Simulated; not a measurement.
# Ni4Hf2, PBE: a self-consistent calculation at fixed positions

Program: an electronic-structure code (development build), plane waves with its own PAW datasets. The cell is strained, with displaced atoms. It was generated, and needn't be a real material.

## Input

Lengths are in Å, energies in eV and positions fractional. Keys for the starting density, mixing and convergence are left out.

```yaml
crystal:
  lattice:
    - [-0.102938, 3.44769, 3.483934]
    - [3.542898, -0.00473, 3.385726]
    - [3.549915, 3.3565, -0.011747]
  atoms:
    - { symbol: Ni, position: [0.612786, 0.651945, 0.577375] }
    - { symbol: Ni, position: [0.115908, 0.656318, 0.60443] }
    - { symbol: Ni, position: [0.625807, 0.598496, 0.168817] }
    - { symbol: Ni, position: [0.608715, 0.064169, 0.656372] }
    - { symbol: Hf, position: [0.993091, 0.033323, 0.959823] }
    - { symbol: Hf, position: [0.24715, 0.222123, 0.276512] }
kpoints:
  mp_grid: { grid: [4, 5, 5], shift: [0.0, 0.5, 0.0] }
magnetization:
  spin_polarized: false
scf:
  occupations: { method: fermi_dirac, width: 0.0168 }
  lower_state_search: "off"
hamiltonian:
  pseudopotentials: { kind: paw }
  xc: pbe
basis:
  ecutwfc: 420
```

## Result

- Free energy: -54803.1117 eV per cell, -9133.8520 eV per atom (its zero depends on the PAW datasets)
- Energy extrapolated to zero smearing: -54803.1095 eV per cell
- Valence electrons: 124
- k-points at the start of the run: 51
- Spin: not polarised

Electrons near each atom are the smooth valence density's integral over a sphere (radii in Å: Ni 1.38, Hf 1.40). The spheres may overlap, only waves up to 11 Å⁻¹ are summed, and the values aren't ionic charges.

| Atom | Electrons |
|---|---|
| Ni 1 | 18.18 |
| Ni 2 | 17.97 |
| Ni 3 | 18.04 |
| Ni 4 | 18.02 |
| Hf 5 | 24.00 |
| Hf 6 | 24.11 |

Long-wave Fourier components of the smooth valence density, as its integral over the cell times exp(-iG·r), in electrons:

| h k l | d, Å | Re | Im |
|---|---|---|---|
| 1 0 0 | 4.128 | -2.06 | 0.75 |
| 0 0 1 | 3.985 | -10.3 | 0.86 |
| 0 1 0 | 3.975 | 7.75 | 3.79 |
| 1 1 1 | 3.973 | -2.11 | 1.24 |
| 0 1 1 | 3.595 | -0.23 | 0.50 |
| 1 1 0 | 3.439 | -3.67 | -8.32 |
| 1 0 1 | 3.403 | 4.66 | 8.54 |
| 1 0 -1 | 2.524 | 29.5 | -1.82 |
| 1 -1 0 | 2.505 | 30.0 | 2.58 |
| 2 1 1 | 2.449 | 29.1 | 1.80 |
| 1 2 1 | 2.448 | 31.6 | -8.68 |
| 1 1 2 | 2.439 | 30.9 | 4.09 |
| 0 1 -1 | 2.389 | 27.8 | -22.5 |
| 1 -1 -1 | 2.189 | 27.4 | 30.7 |

This state isn't known to be the ground state.
